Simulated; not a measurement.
# FSr2O6Co, a composed functional: a self-consistent calculation at fixed positions

Program: an electronic-structure code (development build), plane waves with its own PAW datasets. The cell is a known structure type with other elements put in, at an estimated volume. It was generated, and needn't be a real material.

## Input

Lengths are in Å, energies in eV and positions fractional. Keys for the starting density, mixing and convergence are left out.

```yaml
crystal:
  lattice:
    - [0.0, 3.920175, 3.920175]
    - [3.920175, 0.0, 3.920175]
    - [3.920175, 3.920175, 0.0]
  atoms:
    - { symbol: F, position: [0.0, 0.0, 0.0] }
    - { symbol: Sr, position: [0.25, 0.25, 0.25] }
    - { symbol: Sr, position: [0.75, 0.75, 0.75] }
    - { symbol: O, position: [0.75, 0.25, 0.25] }
    - { symbol: O, position: [0.25, 0.75, 0.25] }
    - { symbol: O, position: [0.25, 0.75, 0.75] }
    - { symbol: O, position: [0.75, 0.25, 0.75] }
    - { symbol: O, position: [0.25, 0.25, 0.75] }
    - { symbol: O, position: [0.75, 0.75, 0.25] }
    - { symbol: Co, position: [0.5, 0.5, 0.5] }
kpoints:
  mp_grid: { grid: [4, 4, 4], shift: [0.0, 0.0, 0.0] }
magnetization:
  spin_polarized: false
scf:
  occupations: { method: fermi_dirac }
  lower_state_search: "off"
hamiltonian:
  pseudopotentials: { kind: paw }
  xc: { exchange: b88, correlation: none }
basis:
  ecutwfc: 420
```

## Result

- Free energy: -16270.5392 eV per cell, -1627.0539 eV per atom (its zero depends on the PAW datasets)
- Energy extrapolated to zero smearing: -16270.2871 eV per cell
- Valence electrons: 80
- k-points at the start of the run: 8
- Spin: not polarised

Electrons near each atom are the smooth valence density's integral over a sphere (radii in Å: F 0.96, Sr 1.40, O 0.95, Co 1.39). The spheres may overlap, only waves up to 11 Å⁻¹ are summed, and the values aren't ionic charges.

| Atom | Electrons |
|---|---|
| F 1 | 6.45 |
| Sr 2 | 8.01 |
| Sr 3 | 8.01 |
| O 4 | 5.46 |
| O 5 | 5.46 |
| O 6 | 5.46 |
| O 7 | 5.46 |
| O 8 | 5.46 |
| O 9 | 5.46 |
| Co 10 | 17.31 |

Long-wave Fourier components of the smooth valence density, as its integral over the cell times exp(-iG·r), in electrons:

| h k l | d, Å | Re | Im |
|---|---|---|---|
| 0 0 1 | 4.527 | -8.31 | 0.00 |
| 0 1 0 | 4.527 | -8.31 | 0.00 |
| 1 0 0 | 4.527 | -8.31 | 0.00 |
| 1 1 1 | 4.527 | -8.31 | 0.00 |
| 0 1 1 | 3.920 | 17.7 | 0.00 |
| 1 0 1 | 3.920 | 17.7 | 0.00 |
| 1 1 0 | 3.920 | 17.7 | 0.00 |
| 0 1 -1 | 2.772 | 16.8 | 0.00 |
| 1 0 -1 | 2.772 | 16.8 | 0.00 |
| 1 1 2 | 2.772 | 16.8 | 0.00 |
| 1 2 1 | 2.772 | 16.8 | 0.00 |
| 1 -1 0 | 2.772 | 16.8 | 0.00 |
| 2 1 1 | 2.772 | 16.8 | 0.00 |
| 0 1 2 | 2.364 | -6.26 | 0.00 |

This state isn't known to be the ground state.
